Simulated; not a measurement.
# Mg3Cu3Gd3, LDA: a self-consistent calculation at fixed positions

Program: an electronic-structure code (development build), plane waves with its own PAW datasets. The cell is a known structure type with other elements put in, then strained and with its atoms displaced. It was generated, and needn't be a real material.

## Input

Lengths are in Å, energies in eV and positions fractional. Keys for the starting density, mixing and convergence are left out.

```yaml
crystal:
  lattice:
    - [3.444417, 6.625304, -0.015686]
    - [-3.570375, 6.698025, 0.032706]
    - [-0.026407, 0.005362, 4.07783]
  atoms:
    - { symbol: Mg, position: [0.761809, 0.246093, 0.475194] }
    - { symbol: Mg, position: [0.258045, 0.002353, 0.467281] }
    - { symbol: Mg, position: [0.009718, 0.751848, 0.504761] }
    - { symbol: Cu, position: [0.014378, 0.006009, 0.003766] }
    - { symbol: Cu, position: [0.346575, 0.310805, 0.516294] }
    - { symbol: Cu, position: [0.66766, 0.67685, 0.501357] }
    - { symbol: Gd, position: [0.399407, 0.578391, 0.982099] }
    - { symbol: Gd, position: [0.598226, 0.002496, 0.004397] }
    - { symbol: Gd, position: [0.006178, 0.40094, 0.97967] }
kpoints:
  mp_grid: { grid: [3, 3, 5], shift: [0.5, 0.0, 0.5] }
magnetization:
  spin_polarized: false
scf:
  occupations: { method: fermi_dirac, width: 0.0286 }
  lower_state_search: "off"
hamiltonian:
  pseudopotentials: { kind: paw }
  xc: lda
basis:
  ecutwfc: 420
```

## Result

- Free energy: -52732.3579 eV per cell, -5859.1509 eV per atom (its zero depends on the PAW datasets)
- Energy extrapolated to zero smearing: -52732.1045 eV per cell
- Valence electrons: 141
- k-points at the start of the run: 23
- Spin: not polarised

Electrons near each atom are the smooth valence density's integral over a sphere (radii in Å: Mg 1.40, Cu 1.40, Gd 1.40). The spheres may overlap, only waves up to 11 Å⁻¹ are summed, and the values aren't ionic charges.

| Atom | Electrons |
|---|---|
| Mg 1 | 9.05 |
| Mg 2 | 9.12 |
| Mg 3 | 9.03 |
| Cu 4 | 18.55 |
| Cu 5 | 18.53 |
| Cu 6 | 18.44 |
| Gd 7 | 15.88 |
| Gd 8 | 15.89 |
| Gd 9 | 15.88 |

Long-wave Fourier components of the smooth valence density, as the integral over the cell of the density times exp(-iG·r), in electrons:

| h k l | d, Å | Re | Im |
|---|---|---|---|
| 1 1 0 | 6.661 | -3.20 | 0.21 |
| 0 1 0 | 6.257 | 1.84 | -3.33 |
| 1 0 0 | 6.156 | -1.67 | -2.11 |
| 0 0 1 | 4.077 | -1.16 | 1.55 |
| 1 2 0 | 3.786 | 21.4 | 6.90 |
| 2 1 0 | 3.719 | 26.0 | -15.4 |
| 1 -1 0 | 3.507 | 24.0 | 6.85 |
| 1 1 1 | 3.481 | 15.1 | -1.70 |
| 1 1 -1 | 3.474 | 19.6 | 2.43 |
| 0 1 1 | 3.437 | 12.5 | -6.89 |
| 1 0 -1 | 3.416 | 14.9 | -1.93 |
| 0 1 -1 | 3.396 | 12.2 | 3.68 |
| 1 0 1 | 3.383 | 18.5 | -2.78 |
| 2 2 0 | 3.330 | 14.6 | 0.35 |

This state isn't known to be the ground state. Spin polarisation was switched off, and a magnetic state may lie much lower.
